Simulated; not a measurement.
# Ce3GaBr3, PBE: a self-consistent calculation at fixed positions

Program: an electronic-structure code (development build), plane waves with its own PAW datasets. The cell is disordered. It was generated, and needn't be a real material.

## Input

Lengths are in Å, energies in eV and positions fractional. Keys for the starting density, mixing and convergence are left out.

```yaml
crystal:
  lattice:
    - [7.437906, -0.694939, 0.089559]
    - [-0.696068, 5.624658, 0.386706]
    - [-0.976132, 0.181084, 5.677742]
  atoms:
    - { symbol: Ce, position: [0.301471, 0.041604, 0.584244] }
    - { symbol: Ce, position: [0.9612, 0.442048, 0.402035] }
    - { symbol: Ce, position: [0.358268, 0.553206, 0.064422] }
    - { symbol: Ga, position: [0.640538, 0.699099, 0.540158] }
    - { symbol: Br, position: [0.772703, 0.832494, 0.114152] }
    - { symbol: Br, position: [0.97632, 0.206662, 0.919965] }
    - { symbol: Br, position: [0.632621, 0.221811, 0.999758] }
kpoints:
  mp_grid: { grid: [3, 3, 3], shift: [0.0, 0.5, 0.0] }
magnetization:
  spin_polarized: false
scf:
  occupations: { method: fermi_dirac }
  lower_state_search: "off"
hamiltonian:
  pseudopotentials: { kind: paw }
  xc: pbe
basis:
  ecutwfc: 420
```

## Result

- Free energy: -31859.8815 eV per cell, -4551.4116 eV per atom (its zero depends on the PAW datasets)
- Energy extrapolated to zero smearing: -31859.3372 eV per cell
- Valence electrons: 70
- k-points at the start of the run: 14
- Spin: not polarised

Electrons near each atom are the smooth valence density's integral over a sphere (radii in Å: Ce 1.40, Ga 1.40, Br 1.40). The spheres may overlap, only waves up to 11 Å⁻¹ are summed, and the values aren't ionic charges.

| Atom | Electrons |
|---|---|
| Ce 1 | 9.26 |
| Ce 2 | 9.28 |
| Ce 3 | 9.28 |
| Ga 4 | 11.70 |
| Br 5 | 6.22 |
| Br 6 | 6.18 |
| Br 7 | 6.17 |

Long-wave Fourier components of the smooth valence density, as its integral over the cell times exp(-iG·r), in electrons:

| h k l | d, Å | Re | Im |
|---|---|---|---|
| 1 0 0 | 7.229 | -4.70 | 5.90 |
| 0 0 1 | 5.668 | -3.60 | -2.16 |
| 0 1 0 | 5.529 | -6.66 | 2.70 |
| 1 -1 0 | 4.883 | 5.73 | 8.63 |
| 1 0 -1 | 4.794 | -3.41 | 2.61 |
| 1 0 1 | 4.188 | 2.86 | -4.52 |
| 0 1 1 | 4.144 | 2.66 | -1.19 |
| 1 -1 -1 | 4.059 | -6.01 | 7.20 |
| 1 1 0 | 4.023 | -8.10 | -12.4 |
| 0 1 -1 | 3.794 | -1.59 | -16.3 |
| 2 0 0 | 3.614 | -3.17 | 0.83 |
| 1 -1 1 | 3.421 | 1.19 | 10.1 |
| 2 -1 0 | 3.344 | -13.1 | 7.28 |
| 1 1 -1 | 3.301 | 9.88 | 17.7 |

This state isn't known to be the ground state.
